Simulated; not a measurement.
# Ca2N, RPBE: a self-consistent calculation at fixed positions

Program: an electronic-structure code (development build), plane waves with its own PAW datasets. The cell is strained, with displaced atoms. It was generated, and needn't be a real material.

## Input

Lengths are in Å, energies in eV and positions fractional. Keys for the starting density, mixing and convergence are left out.

```yaml
crystal:
  lattice:
    - [1.737651, 3.06018, 0.022907]
    - [-1.859161, 3.130334, -0.030267]
    - [-1.725947, 1.059417, 6.189787]
  atoms:
    - { symbol: Ca, position: [0.198944, 0.560087, 0.772723] }
    - { symbol: Ca, position: [0.701017, 0.629703, 0.143726] }
    - { symbol: "N", position: [0.016735, 0.982537, 0.033458] }
kpoints:
  mp_grid: { grid: [6, 6, 3], shift: [0.5, 0.5, 0.0] }
magnetization:
  spin_polarized: false
scf:
  occupations: { method: fermi_dirac }
  lower_state_search: "off"
hamiltonian:
  pseudopotentials: { kind: paw }
  xc: rpbe
basis:
  ecutwfc: 420
```

## Result

- Free energy: -4028.8436 eV per cell, -1342.9479 eV per atom (its zero depends on the PAW datasets)
- Energy extrapolated to zero smearing: -4028.8262 eV per cell
- Valence electrons: 25
- k-points at the start of the run: 54
- Spin: not polarised

Electrons near each atom are the smooth valence density's integral over a sphere (radii in Å: Ca 1.40, N 1.02). The spheres may overlap, only waves up to 11 Å⁻¹ are summed, and the values aren't ionic charges.

| Atom | Electrons |
|---|---|
| Ca 1 | 8.50 |
| Ca 2 | 9.01 |
| N 3 | 4.85 |

Long-wave Fourier components of the smooth valence density, as the integral over the cell of the density times exp(-iG·r), in electrons:

| h k l | d, Å | Re | Im |
|---|---|---|---|
| 0 0 1 | 6.215 | 11.1 | 0.63 |
| 0 0 2 | 3.108 | -3.42 | -5.57 |
| 0 1 1 | 3.103 | 1.70 | 0.43 |
| 1 1 0 | 3.053 | 1.21 | 0.67 |
| 1 0 0 | 3.028 | 3.69 | -0.32 |
| 0 1 0 | 3.019 | -5.58 | 6.61 |
| 1 1 1 | 2.935 | -7.49 | -0.50 |
| 1 0 -1 | 2.883 | -6.59 | -0.15 |
| 1 0 1 | 2.585 | 10.6 | 4.00 |
| 0 1 2 | 2.584 | 11.2 | -1.45 |
| 1 1 -1 | 2.579 | 9.85 | -3.47 |
| 0 1 -1 | 2.444 | -0.97 | 4.97 |
| 1 1 2 | 2.379 | -2.44 | -2.24 |
| 1 0 -2 | 2.336 | -3.89 | 2.12 |

This state isn't known to be the ground state.
